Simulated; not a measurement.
# Pt2Cd2I2Se4, r2SCAN with spin-orbit coupling: a self-consistent calculation at fixed positions

Program: an electronic-structure code (development build), plane waves with its own PAW datasets. The cell is a known structure type with other elements put in, at an estimated volume. It was generated, and needn't be a real material.

## Input

Lengths are in Å, energies in eV and positions fractional. Keys for the starting density, mixing and convergence are left out.

```yaml
crystal:
  lattice:
    - [0.0, 4.025761, 0.0]
    - [6.558667, -2.01288, 0.0]
    - [0.150342, 0.0, -9.787631]
  atoms:
    - { symbol: Pt, position: [0.28679, 0.57358, 0.31286] }
    - { symbol: Pt, position: [0.71321, 0.42642, 0.68714] }
    - { symbol: Cd, position: [0.0, 0.0, 0.5] }
    - { symbol: Cd, position: [0.0, 0.0, 0.0] }
    - { symbol: I, position: [0.36088, 0.72176, 0.9234] }
    - { symbol: I, position: [0.63912, 0.27824, 0.0766] }
    - { symbol: Se, position: [0.92128, 0.84256, 0.25835] }
    - { symbol: Se, position: [0.07872, 0.15744, 0.74165] }
    - { symbol: Se, position: [0.35803, 0.71606, 0.55798] }
    - { symbol: Se, position: [0.64197, 0.28394, 0.44202] }
kpoints:
  mp_grid: { grid: [5, 3, 2], shift: [0.0, 0.5, 0.0] }
magnetization:
  noncollinear: true
  spin_orbit: true
scf:
  occupations: { method: fermi_dirac }
hamiltonian:
  pseudopotentials: { kind: paw_fr }
  xc: r2scan
basis:
  ecutwfc: 500
```

## Result

- Free energy: -78475.8171 eV per cell, -7847.5817 eV per atom (its zero depends on the PAW datasets)
- Energy extrapolated to zero smearing: -78475.7023 eV per cell
- Valence electrons: 174
- k-points at the start of the run: 16
- Spin: spinor wavefunctions, with every site's spin moment under 0.01 μB

Electrons near each atom are the smooth valence density's integral over a sphere (radii in Å: Pt 1.40, Cd 1.40, I 1.40, Se 1.40). The spheres may overlap, only waves up to 11 Å⁻¹ are summed, and the values aren't ionic charges.

| Atom | Electrons |
|---|---|
| Pt 1 | 16.60 |
| Pt 2 | 16.60 |
| Cd 3 | 18.77 |
| Cd 4 | 18.78 |
| I 5 | 15.12 |
| I 6 | 15.12 |
| Se 7 | 14.94 |
| Se 8 | 14.94 |
| Se 9 | 14.86 |
| Se 10 | 14.86 |

Long-wave Fourier components of the smooth valence density, as its integral over the cell times exp(-iG·r), in electrons:

| h k l | d, Å | Re | Im |
|---|---|---|---|
| 0 0 1 | 9.788 | -14.9 | 0.00 |
| 0 1 0 | 6.558 | 12.1 | 0.00 |
| 0 1 1 | 5.487 | 24.0 | 0.00 |
| 0 1 -1 | 5.410 | -2.47 | 0.00 |
| 0 0 2 | 4.894 | 22.0 | 0.00 |
| 0 1 2 | 3.951 | 13.4 | 0.00 |
| 0 1 -2 | 3.893 | 41.3 | 0.00 |
| 1 0 0 | 3.849 | 15.5 | 0.00 |
| 1 -1 0 | 3.849 | 15.5 | 0.00 |
| 1 0 1 | 3.587 | 5.91 | 0.00 |
| 1 -1 -1 | 3.587 | 5.91 | 0.00 |
| 1 0 -1 | 3.576 | -2.05 | 0.00 |
| 1 -1 1 | 3.576 | -2.06 | 0.00 |
| 0 2 0 | 3.279 | -8.03 | 0.00 |

This state isn't known to be the ground state.
